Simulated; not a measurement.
# LaCo2B2, r2SCAN: a self-consistent calculation at fixed positions

Program: an electronic-structure code (development build), plane waves with its own PAW datasets. The cell matches entry 1510997 of the Crystallography Open Database, at 1.025 times its volume per atom.

## Input

Lengths are in Å, energies in eV and positions fractional. Keys for the starting density, mixing and convergence are left out.

```yaml
crystal:
  lattice:
    - [0.0, 3.648064, 0.0]
    - [3.648064, 0.0, 0.0]
    - [1.824032, 1.824032, -5.15312]
  atoms:
    - { symbol: La, position: [0.0, 0.0, 0.0] }
    - { symbol: Co, position: [0.75, 0.25, 0.5] }
    - { symbol: Co, position: [0.25, 0.75, 0.5] }
    - { symbol: B, position: [0.375, 0.375, 0.25] }
    - { symbol: B, position: [0.625, 0.625, 0.75] }
kpoints:
  mp_grid: { grid: [5, 5, 4], shift: [0.0, 0.0, 0.5] }
magnetization:
  spin_polarized: false
scf:
  occupations: { method: cold, width: 0.0252 }
  lower_state_search: "off"
hamiltonian:
  pseudopotentials: { kind: paw }
  xc: r2scan
basis:
  ecutwfc: 500
```

## Result

- Free energy: -16841.1507 eV per cell, -3368.2301 eV per atom (its zero depends on the PAW datasets)
- Energy extrapolated to zero smearing: -16841.1504 eV per cell
- Valence electrons: 51
- k-points at the start of the run: 30
- Spin: not polarised

Electrons near each atom are the smooth valence density's integral over a sphere (radii in Å: La 1.40, Co 1.39, B 1.15). The spheres may overlap, only waves up to 11 Å⁻¹ are summed, and the values aren't ionic charges.

| Atom | Electrons |
|---|---|
| La 1 | 8.33 |
| Co 2 | 16.93 |
| Co 3 | 16.93 |
| B 4 | 2.62 |
| B 5 | 2.62 |

Long-wave Fourier components of the smooth valence density, as its integral over the cell times exp(-iG·r), in electrons:

| h k l | d, Å | Re | Im |
|---|---|---|---|
| 0 0 1 | 5.153 | -23.0 | 0.00 |
| 0 1 0 | 3.439 | 2.61 | 0.00 |
| 0 1 1 | 3.439 | 2.61 | 0.00 |
| 1 0 0 | 3.439 | 2.61 | 0.00 |
| 1 0 1 | 3.439 | 2.61 | 0.00 |
| 1 1 1 | 2.580 | -18.1 | 0.00 |
| 1 -1 0 | 2.580 | -18.1 | 0.00 |
| 0 0 2 | 2.577 | 23.9 | 0.00 |
| 0 1 2 | 2.501 | 4.08 | 0.00 |
| 0 1 -1 | 2.501 | 4.08 | 0.00 |
| 1 0 2 | 2.501 | 4.08 | 0.00 |
| 1 0 -1 | 2.501 | 4.08 | 0.00 |
| 1 1 0 | 2.307 | 23.7 | 0.00 |
| 1 1 2 | 2.307 | 23.7 | 0.00 |

This state isn't known to be the ground state.
